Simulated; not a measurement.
# Sc2B2, a composed functional: a self-consistent calculation at fixed positions

Program: an electronic-structure code (development build), plane waves with its own PAW datasets. The cell is a known structure type with other elements put in, then strained and with its atoms displaced. It was generated, and needn't be a real material.

## Input

Lengths are in Å, energies in eV and positions fractional. Keys for the starting density, mixing and convergence are left out.

```yaml
crystal:
  lattice:
    - [3.565323, 0.033904, 0.029491]
    - [1.739649, -4.572887, 0.008299]
    - [-0.02856, -0.004921, -3.495447]
  atoms:
    - { symbol: Sc, position: [0.173425, 0.768407, 0.750554] }
    - { symbol: Sc, position: [0.86857, 0.28159, 0.261742] }
    - { symbol: B, position: [0.449559, 0.12167, 0.777464] }
    - { symbol: B, position: [0.610704, 0.869024, 0.256201] }
kpoints:
  mp_grid: { grid: [5, 4, 5], shift: [0.0, 0.5, 0.5] }
magnetization:
  spin_polarized: false
scf:
  occupations: { method: gaussian, width: 0.0228 }
  lower_state_search: "off"
hamiltonian:
  pseudopotentials: { kind: paw }
  xc: { exchange: b88, correlation: lyp }
basis:
  ecutwfc: 420
```

## Result

- Free energy: -4597.5399 eV per cell, -1149.3850 eV per atom (its zero depends on the PAW datasets)
- Energy extrapolated to zero smearing: -4597.5395 eV per cell
- Valence electrons: 28
- k-points at the start of the run: 50
- Spin: not polarised

Electrons near each atom are the smooth valence density's integral over a sphere (radii in Å: Sc 1.40, B 1.15). The spheres may overlap, only waves up to 11 Å⁻¹ are summed, and the values aren't ionic charges.

| Atom | Electrons |
|---|---|
| Sc 1 | 9.77 |
| Sc 2 | 9.64 |
| B 3 | 2.78 |
| B 4 | 2.76 |

Long-wave Fourier components of the smooth valence density, as its integral over the cell times exp(-iG·r), in electrons:

| h k l | d, Å | Re | Im |
|---|---|---|---|
| 0 1 0 | 4.589 | 2.53 | 0.22 |
| 0 0 1 | 3.495 | -0.25 | 0.02 |
| 1 0 0 | 3.344 | 5.08 | -0.52 |
| 1 1 0 | 3.302 | 7.40 | -2.63 |
| 0 1 1 | 2.784 | -9.52 | 2.16 |
| 0 1 -1 | 2.777 | 9.91 | -1.69 |
| 1 0 -1 | 2.436 | -9.82 | 0.90 |
| 1 1 -1 | 2.417 | 6.26 | -1.49 |
| 1 0 1 | 2.397 | 8.87 | -1.65 |
| 1 1 1 | 2.383 | -6.75 | 2.25 |
| 1 -1 0 | 2.344 | -8.74 | -0.14 |
| 1 2 0 | 2.300 | -6.35 | 2.77 |
| 0 2 0 | 2.295 | -9.47 | 3.00 |
| 1 -1 -1 | 1.958 | -4.85 | -0.14 |

This state isn't known to be the ground state.
